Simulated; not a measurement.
# KF6IrRb2, BLYP: a self-consistent calculation at fixed positions

Program: an electronic-structure code (development build), plane waves with its own PAW datasets. The cell is a known structure type with other elements put in, at an estimated volume. It was generated, and needn't be a real material.

## Input

Lengths are in Å, energies in eV and positions fractional. Keys for the starting density, mixing and convergence are left out.

```yaml
crystal:
  lattice:
    - [0.0, 4.429734, 4.429734]
    - [4.429734, 0.0, 4.429734]
    - [4.429734, 4.429734, 0.0]
  atoms:
    - { symbol: K, position: [0.5, 0.5, 0.5] }
    - { symbol: F, position: [0.776, 0.224, 0.224] }
    - { symbol: F, position: [0.224, 0.776, 0.224] }
    - { symbol: F, position: [0.224, 0.776, 0.776] }
    - { symbol: F, position: [0.776, 0.224, 0.776] }
    - { symbol: F, position: [0.224, 0.224, 0.776] }
    - { symbol: F, position: [0.776, 0.776, 0.224] }
    - { symbol: Ir, position: [0.0, 0.0, 0.0] }
    - { symbol: Rb, position: [0.25, 0.25, 0.25] }
    - { symbol: Rb, position: [0.75, 0.75, 0.75] }
kpoints:
  mp_grid: { grid: [4, 4, 4], shift: [0.0, 0.0, 0.0] }
magnetization:
  spin_polarized: false
scf:
  occupations: { method: fermi_dirac }
  lower_state_search: "off"
hamiltonian:
  pseudopotentials: { kind: paw }
  xc: blyp
basis:
  ecutwfc: 420
```

## Result

- Free energy: -24935.1394 eV per cell, -2493.5139 eV per atom (its zero depends on the PAW datasets)
- Energy extrapolated to zero smearing: -24935.1394 eV per cell
- Valence electrons: 86
- k-points at the start of the run: 8
- Spin: not polarised

Electrons near each atom are the smooth valence density's integral over a sphere (radii in Å: K 1.40, F 0.96, Ir 1.40, Rb 1.40). The spheres may overlap, only waves up to 11 Å⁻¹ are summed, and the values aren't ionic charges.

| Atom | Electrons |
|---|---|
| K 1 | 7.97 |
| F 2 | 6.73 |
| F 3 | 6.73 |
| F 4 | 6.73 |
| F 5 | 6.73 |
| F 6 | 6.73 |
| F 7 | 6.73 |
| Ir 8 | 16.42 |
| Rb 9 | 7.44 |
| Rb 10 | 7.44 |

Long-wave Fourier components of the smooth valence density, as its integral over the cell times exp(-iG·r), in electrons:

| h k l | d, Å | Re | Im |
|---|---|---|---|
| 0 0 1 | 5.115 | 13.0 | 0.00 |
| 0 1 0 | 5.115 | 13.0 | 0.00 |
| 1 0 0 | 5.115 | 13.0 | 0.00 |
| 1 1 1 | 5.115 | 13.0 | 0.00 |
| 0 1 1 | 4.430 | 20.8 | 0.00 |
| 1 0 1 | 4.430 | 20.8 | 0.00 |
| 1 1 0 | 4.430 | 20.8 | 0.00 |
| 0 1 -1 | 3.132 | 14.2 | 0.00 |
| 1 0 -1 | 3.132 | 14.2 | 0.00 |
| 1 1 2 | 3.132 | 14.2 | 0.00 |
| 1 2 1 | 3.132 | 14.2 | 0.00 |
| 1 -1 0 | 3.132 | 14.2 | 0.00 |
| 2 1 1 | 3.132 | 14.2 | 0.00 |
| 1 1 -1 | 2.671 | 2.71 | 0.00 |

This state isn't known to be the ground state.
